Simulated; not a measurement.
# Ag2La2Sb4, a composed functional: a self-consistent calculation at fixed positions

Program: an electronic-structure code (development build), plane waves with its own PAW datasets. The cell matches entry 1509437 of the Crystallography Open Database, at 0.987 times its volume per atom.

## Input

Lengths are in Å, energies in eV and positions fractional. Keys for the starting density, mixing and convergence are left out.

```yaml
crystal:
  lattice:
    - [4.34010398, 0.0, 0.0]
    - [0.0, 4.34010398, 0.0]
    - [0.0, 0.0, 10.74023896]
  atoms:
    - { symbol: Ag, position: [0.75, 0.25, 0.0] }
    - { symbol: Ag, position: [0.25, 0.75, 0.0] }
    - { symbol: La, position: [0.25, 0.25, 0.7651] }
    - { symbol: La, position: [0.75, 0.75, 0.2349] }
    - { symbol: Sb, position: [0.25, 0.25, 0.322] }
    - { symbol: Sb, position: [0.75, 0.75, 0.678] }
    - { symbol: Sb, position: [0.75, 0.25, 0.5] }
    - { symbol: Sb, position: [0.25, 0.75, 0.5] }
kpoints:
  mp_grid: { grid: [4, 4, 2], shift: [0.5, 0.5, 0.0] }
magnetization:
  spin_polarized: false
scf:
  occupations: { method: fermi_dirac }
  lower_state_search: "off"
hamiltonian:
  pseudopotentials: { kind: paw }
  xc: { exchange: { slater: 0.3, b88: 0.7 }, correlation: pbe }
basis:
  ecutwfc: 420
```

## Result

- Free energy: -53234.1523 eV per cell, -6654.2690 eV per atom (its zero depends on the PAW datasets)
- Energy extrapolated to zero smearing: -53234.0406 eV per cell
- Valence electrons: 120
- k-points at the start of the run: 6
- Spin: not polarised

Electrons near each atom are the smooth valence density's integral over a sphere (radii in Å: Ag 1.40, La 1.40, Sb 1.40). The spheres may overlap, only waves up to 11 Å⁻¹ are summed, and the values aren't ionic charges.

| Atom | Electrons |
|---|---|
| Ag 1 | 17.95 |
| Ag 2 | 17.95 |
| La 3 | 8.25 |
| La 4 | 8.25 |
| Sb 5 | 13.32 |
| Sb 6 | 13.32 |
| Sb 7 | 13.27 |
| Sb 8 | 13.27 |

Long-wave Fourier components of the smooth valence density, as its integral over the cell times exp(-iG·r), in electrons:

| h k l | d, Å | Re | Im |
|---|---|---|---|
| 0 0 1 | 10.740 | -2.37 | 0.00 |
| 0 0 2 | 5.370 | 27.3 | 0.00 |
| 0 1 1 | 4.024 | -7.78 | 0.00 |
| 0 1 -1 | 4.024 | 7.78 | 0.00 |
| 1 0 1 | 4.024 | -7.78 | 0.00 |
| 1 0 -1 | 4.024 | 7.78 | 0.00 |
| 0 0 3 | 3.580 | 25.1 | 0.00 |
| 0 1 2 | 3.376 | 17.0 | 0.00 |
| 0 1 -2 | 3.376 | -17.0 | 0.00 |
| 1 0 2 | 3.376 | 17.0 | 0.00 |
| 1 0 -2 | 3.376 | -17.0 | 0.00 |
| 1 1 0 | 3.069 | 17.4 | 0.00 |
| 1 -1 0 | 3.069 | -17.4 | 0.00 |
| 1 1 1 | 2.951 | 14.3 | 0.00 |

This state isn't known to be the ground state.
